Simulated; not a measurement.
# K2Se4Nb2, r2SCAN: a self-consistent calculation at fixed positions

Program: an electronic-structure code (development build), plane waves with its own PAW datasets. The cell is strained, with displaced atoms. It was generated, and needn't be a real material.

## Input

Lengths are in Å, energies in eV and positions fractional. Keys for the starting density, mixing and convergence are left out.

```yaml
crystal:
  lattice:
    - [3.492884, -0.02129, -0.004293]
    - [-1.76488, 3.07156, -0.041576]
    - [-0.021021, -0.247208, 17.240194]
  atoms:
    - { symbol: K, position: [0.002054, 0.931667, 0.996611] }
    - { symbol: K, position: [0.977922, 0.917451, 0.494613] }
    - { symbol: Se, position: [0.30836, 0.716232, 0.156389] }
    - { symbol: Se, position: [0.701669, 0.481114, 0.65438] }
    - { symbol: Se, position: [0.382845, 0.706085, 0.353813] }
    - { symbol: Se, position: [0.716793, 0.345118, 0.847187] }
    - { symbol: Nb, position: [0.047681, 0.175553, 0.243996] }
    - { symbol: Nb, position: [0.981231, 0.93028, 0.760168] }
kpoints:
  mp_grid: { grid: [6, 6, 1], shift: [0.5, 0.0, 0.0] }
magnetization:
  spin_polarized: false
scf:
  occupations: { method: gaussian, width: 0.0827 }
  lower_state_search: "off"
hamiltonian:
  pseudopotentials: { kind: paw }
  xc: r2scan
basis:
  ecutwfc: 500
```

## Result

- Free energy: -34130.2548 eV per cell, -4266.2818 eV per atom (its zero depends on the PAW datasets)
- Energy extrapolated to zero smearing: -34130.2524 eV per cell
- Valence electrons: 108
- k-points at the start of the run: 18
- Spin: not polarised

Electrons near each atom are the smooth valence density's integral over a sphere (radii in Å: K 1.40, Se 1.40, Nb 1.40). The spheres may overlap, only waves up to 11 Å⁻¹ are summed, and the values aren't ionic charges.

| Atom | Electrons |
|---|---|
| K 1 | 7.87 |
| K 2 | 7.89 |
| Se 3 | 15.42 |
| Se 4 | 15.29 |
| Se 5 | 15.19 |
| Se 6 | 15.40 |
| Nb 7 | 11.43 |
| Nb 8 | 11.55 |

Long-wave Fourier components of the smooth valence density, as its integral over the cell times exp(-iG·r), in electrons:

| h k l | d, Å | Re | Im |
|---|---|---|---|
| 0 0 1 | 17.235 | 0.58 | 0.15 |
| 0 0 2 | 8.617 | -28.0 | 2.27 |
| 0 0 3 | 5.745 | -3.84 | -1.32 |
| 0 0 4 | 4.309 | -9.92 | 3.54 |
| 0 0 5 | 3.447 | 7.21 | -0.75 |
| 0 1 0 | 3.060 | -4.23 | 12.6 |
| 1 -1 0 | 3.049 | 0.94 | -4.23 |
| 0 1 -1 | 3.028 | -13.0 | 1.28 |
| 1 0 0 | 3.018 | 5.76 | 3.02 |
| 1 -1 1 | 3.009 | 27.9 | 7.28 |
| 0 1 1 | 2.998 | 20.7 | -12.1 |
| 1 -1 -1 | 2.997 | -42.2 | -9.89 |
| 1 0 -1 | 2.981 | 38.3 | -7.06 |
| 1 0 1 | 2.964 | -30.1 | 3.55 |

This state isn't known to be the ground state.
